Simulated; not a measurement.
# Ag4Zn4Si2Zr2Te2, r2SCAN: a self-consistent calculation at fixed positions

Program: an electronic-structure code (development build), plane waves with its own PAW datasets. The cell is a stack of two films. It was generated, and needn't be a real material.

## Input

Lengths are in Å, energies in eV and positions fractional. Keys for the starting density, mixing and convergence are left out.

```yaml
crystal:
  lattice:
    - [3.304918, 0.082564, 0.009251]
    - [0.082564, 3.291694, 0.012287]
    - [0.062022, 0.082372, 22.696261]
  atoms:
    - { symbol: Ag, position: [0.392824, 0.830332, 0.026934] }
    - { symbol: Ag, position: [0.411128, 0.803715, 0.145838] }
    - { symbol: Ag, position: [0.40278, 0.819747, 0.261919] }
    - { symbol: Ag, position: [0.392623, 0.823601, 0.381656] }
    - { symbol: Zn, position: [0.923534, 0.306813, 0.086482] }
    - { symbol: Zn, position: [0.909762, 0.314462, 0.204695] }
    - { symbol: Zn, position: [0.910732, 0.32012, 0.323268] }
    - { symbol: Zn, position: [0.931171, 0.308613, 0.440042] }
    - { symbol: Si, position: [0.844361, 0.947364, 0.731929] }
    - { symbol: Si, position: [0.342539, 0.446637, 0.730077] }
    - { symbol: Zr, position: [0.351768, 0.951151, 0.84029] }
    - { symbol: Zr, position: [0.857494, 0.477962, 0.621015] }
    - { symbol: Te, position: [0.346614, 0.9501, 0.559448] }
    - { symbol: Te, position: [0.831702, 0.434575, 0.90642] }
kpoints:
  mp_grid: { grid: [5, 6, 1], shift: [0.0, 0.0, 0.0] }
magnetization:
  spin_polarized: false
scf:
  occupations: { method: fermi_dirac }
  lower_state_search: "off"
hamiltonian:
  pseudopotentials: { kind: paw }
  xc: r2scan
basis:
  ecutwfc: 500
```

## Result

- Free energy: -67376.6661 eV per cell, -4812.6190 eV per atom (its zero depends on the PAW datasets)
- Energy extrapolated to zero smearing: -67376.6049 eV per cell
- Valence electrons: 188
- k-points at the start of the run: 16
- Spin: not polarised

Electrons near each atom are the smooth valence density's integral over a sphere (radii in Å: Ag 1.40, Zn 1.40, Si 1.40, Zr 1.40, Te 1.40). The spheres may overlap, only waves up to 11 Å⁻¹ are summed, and the values aren't ionic charges.

| Atom | Electrons |
|---|---|
| Ag 1 | 18.08 |
| Ag 2 | 18.36 |
| Ag 3 | 18.35 |
| Ag 4 | 18.30 |
| Zn 5 | 11.39 |
| Zn 6 | 11.49 |
| Zn 7 | 11.45 |
| Zn 8 | 11.16 |
| Si 9 | 3.84 |
| Si 10 | 3.84 |
| Zr 11 | 10.24 |
| Zr 12 | 10.32 |
| Te 13 | 14.53 |
| Te 14 | 14.45 |

Long-wave Fourier components of the smooth valence density, as its integral over the cell times exp(-iG·r), in electrons:

| h k l | d, Å | Re | Im |
|---|---|---|---|
| 0 0 1 | 22.696 | 7.23 | -41.9 |
| 0 0 2 | 11.348 | -1.25 | -1.22 |
| 0 0 3 | 7.565 | 0.65 | 6.53 |
| 0 0 4 | 5.674 | -24.9 | -12.6 |
| 0 0 5 | 4.539 | 10.4 | -6.02 |
| 0 0 6 | 3.783 | -18.1 | -17.3 |
| 1 0 0 | 3.302 | -13.2 | -14.1 |
| 0 1 0 | 3.288 | 9.20 | 16.1 |
| 1 0 1 | 3.270 | -15.3 | 10.3 |
| 1 0 -1 | 3.265 | 2.96 | -5.97 |
| 0 1 1 | 3.258 | 6.54 | 1.00 |
| 0 1 -1 | 3.251 | -13.4 | 12.4 |
| 0 0 7 | 3.242 | 16.8 | -8.13 |
| 1 0 2 | 3.175 | -3.12 | 2.17 |

This state isn't known to be the ground state.
